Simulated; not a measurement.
# Rb2S2Na2, PBE: a self-consistent calculation at fixed positions

Program: an electronic-structure code (development build), plane waves with its own PAW datasets. The cell is a known structure type with other elements put in, then strained and with its atoms displaced. It was generated, and needn't be a real material. It carries a charge of -1 e.

## Input

Lengths are in Å, energies in eV and positions fractional. Keys for the starting density, mixing and convergence are left out.

```yaml
crystal:
  lattice:
    - [4.823793, -0.006034, 0.001543]
    - [-0.006034, 4.789833, 0.010182]
    - [0.002501, 0.016501, 7.72704]
  atoms:
    - { symbol: Rb, position: [0.29076, 0.328066, 0.635643], spin: 0.1667 }
    - { symbol: Rb, position: [0.731284, 0.661184, 0.378667], spin: 0.1667 }
    - { symbol: S, position: [0.265878, 0.297997, 0.25521], spin: 0.1667 }
    - { symbol: S, position: [0.68362, 0.80344, 0.788518], spin: 0.1667 }
    - { symbol: Na, position: [0.742825, 0.267603, 0.015551], spin: 0.1667 }
    - { symbol: Na, position: [0.268118, 0.730376, 0.997304], spin: 0.1667 }
kpoints:
  mp_grid: { grid: [4, 4, 3], shift: [0.5, 0.5, 0.0] }
magnetization:
  spin_polarized: true
scf:
  occupations: { method: fermi_dirac, width: 0.0554 }
hamiltonian:
  pseudopotentials: { kind: paw }
  xc: pbe
basis:
  ecutwfc: 420
total_charge: -1.0
```

## Result

- Free energy: -11310.8834 eV per cell, -1885.1472 eV per atom (its zero depends on the PAW datasets)
- Energy extrapolated to zero smearing: -11310.8685 eV per cell
- Valence electrons: 49
- k-points at the start of the run: 24
- Spin: collinear, with every site's spin moment under 0.01 μB

Electrons near each atom are the smooth valence density's integral over a sphere (radii in Å: Rb 1.40, S 1.32, Na 1.40). The spheres may overlap, only waves up to 11 Å⁻¹ are summed, and the values aren't ionic charges.

| Atom | Electrons |
|---|---|
| Rb 1 | 7.54 |
| Rb 2 | 7.54 |
| S 3 | 5.32 |
| S 4 | 5.30 |
| Na 5 | 8.31 |
| Na 6 | 8.37 |

Long-wave Fourier components of the smooth valence density, as the integral over the cell of the density times exp(-iG·r), in electrons:

| h k l | d, Å | Re | Im |
|---|---|---|---|
| 0 0 1 | 7.727 | 7.25 | -0.35 |
| 1 0 0 | 4.824 | -5.92 | -0.18 |
| 0 1 0 | 4.790 | -7.97 | -0.28 |
| 1 0 1 | 4.093 | 1.05 | -1.25 |
| 1 0 -1 | 4.091 | -1.24 | 2.38 |
| 0 1 1 | 4.079 | 1.14 | 3.56 |
| 0 1 -1 | 4.063 | 3.94 | -1.75 |
| 0 0 2 | 3.864 | 6.60 | 0.95 |
| 1 -1 0 | 3.403 | 1.05 | 2.58 |
| 1 1 0 | 3.395 | 0.31 | 0.90 |
| 1 -1 -1 | 3.117 | -15.0 | 1.45 |
| 1 1 1 | 3.112 | 14.7 | -1.21 |
| 1 -1 1 | 3.111 | -22.0 | 1.88 |
| 1 1 -1 | 3.104 | 20.1 | 0.28 |

This state isn't known to be the ground state.
